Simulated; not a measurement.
# Br2F8Rb2, a composed functional: a self-consistent calculation at fixed positions

Program: an electronic-structure code (development build), plane waves with its own PAW datasets. The cell is a slab in vacuum. It was generated, and needn't be a real material.

## Input

Lengths are in Å, energies in eV and positions fractional. Keys for the starting density, mixing and convergence are left out.

```yaml
crystal:
  lattice:
    - [6.581545, 0.0, 0.0]
    - [3.162813, -6.541298, 0.0]
    - [0.0, 0.0, 12.428844]
  atoms:
    - { symbol: Br, position: [0.042451, 0.931675, 0.055771] }
    - { symbol: Br, position: [0.679844, 0.710713, 0.274655] }
    - { symbol: F, position: [0.133635, 0.050876, 0.171883] }
    - { symbol: F, position: [0.45925, 0.825454, 0.398949] }
    - { symbol: F, position: [0.7577, 0.182184, 0.049932] }
    - { symbol: F, position: [0.686401, 0.964724, 0.262816] }
    - { symbol: F, position: [0.864735, 0.612582, 0.161179] }
    - { symbol: F, position: [0.186984, 0.372981, 0.37238] }
    - { symbol: F, position: [0.6388, 0.470599, 0.289602] }
    - { symbol: F, position: [0.305369, 0.69565, 0.073757] }
    - { symbol: Rb, position: [0.169791, 0.716967, 0.269159] }
    - { symbol: Rb, position: [0.529188, 0.959055, 0.059795] }
kpoints:
  mp_grid: { grid: [3, 3, 1], shift: [0.5, 0.5, 0.0] }
magnetization:
  spin_polarized: false
scf:
  occupations: { method: methfessel_paxton, width: 0.2117 }
  lower_state_search: "off"
hamiltonian:
  pseudopotentials: { kind: paw }
  xc: { exchange: r2scan, correlation: pbe }
basis:
  ecutwfc: 500
```

## Result

- Free energy: -18609.3345 eV per cell, -1550.7779 eV per atom (its zero depends on the PAW datasets)
- Energy extrapolated to zero smearing: -18609.3207 eV per cell
- Valence electrons: 88
- k-points at the start of the run: 5
- Spin: not polarised

Electrons near each atom are the smooth valence density's integral over a sphere (radii in Å: Br 1.40, F 0.96, Rb 1.40). The spheres may overlap, only waves up to 11 Å⁻¹ are summed, and the values aren't ionic charges.

| Atom | Electrons |
|---|---|
| Br 1 | 6.47 |
| Br 2 | 6.83 |
| F 3 | 6.65 |
| F 4 | 6.65 |
| F 5 | 6.67 |
| F 6 | 6.73 |
| F 7 | 6.78 |
| F 8 | 6.51 |
| F 9 | 6.70 |
| F 10 | 6.73 |
| Rb 11 | 7.53 |
| Rb 12 | 7.50 |

Long-wave Fourier components of the smooth valence density, as its integral over the cell times exp(-iG·r), in electrons:

| h k l | d, Å | Re | Im |
|---|---|---|---|
| 0 0 1 | 12.429 | 18.5 | -60.3 |
| 0 1 0 | 6.541 | 9.17 | 20.2 |
| 0 0 2 | 6.214 | -10.6 | -8.43 |
| 1 0 0 | 5.925 | -4.59 | 2.28 |
| 1 1 0 | 5.833 | 2.00 | -5.90 |
| 0 1 1 | 5.789 | 29.9 | 0.91 |
| 0 1 -1 | 5.789 | -2.32 | 3.14 |
| 1 0 1 | 5.349 | 8.86 | 6.60 |
| 1 0 -1 | 5.349 | 2.39 | 3.33 |
| 1 1 1 | 5.280 | 7.69 | 5.36 |
| 1 1 -1 | 5.280 | 17.1 | 1.24 |
| 0 1 2 | 4.505 | 12.2 | -19.0 |
| 0 1 -2 | 4.505 | 6.93 | 3.77 |
| 1 0 2 | 4.288 | 0.38 | -16.5 |

This state isn't known to be the ground state.
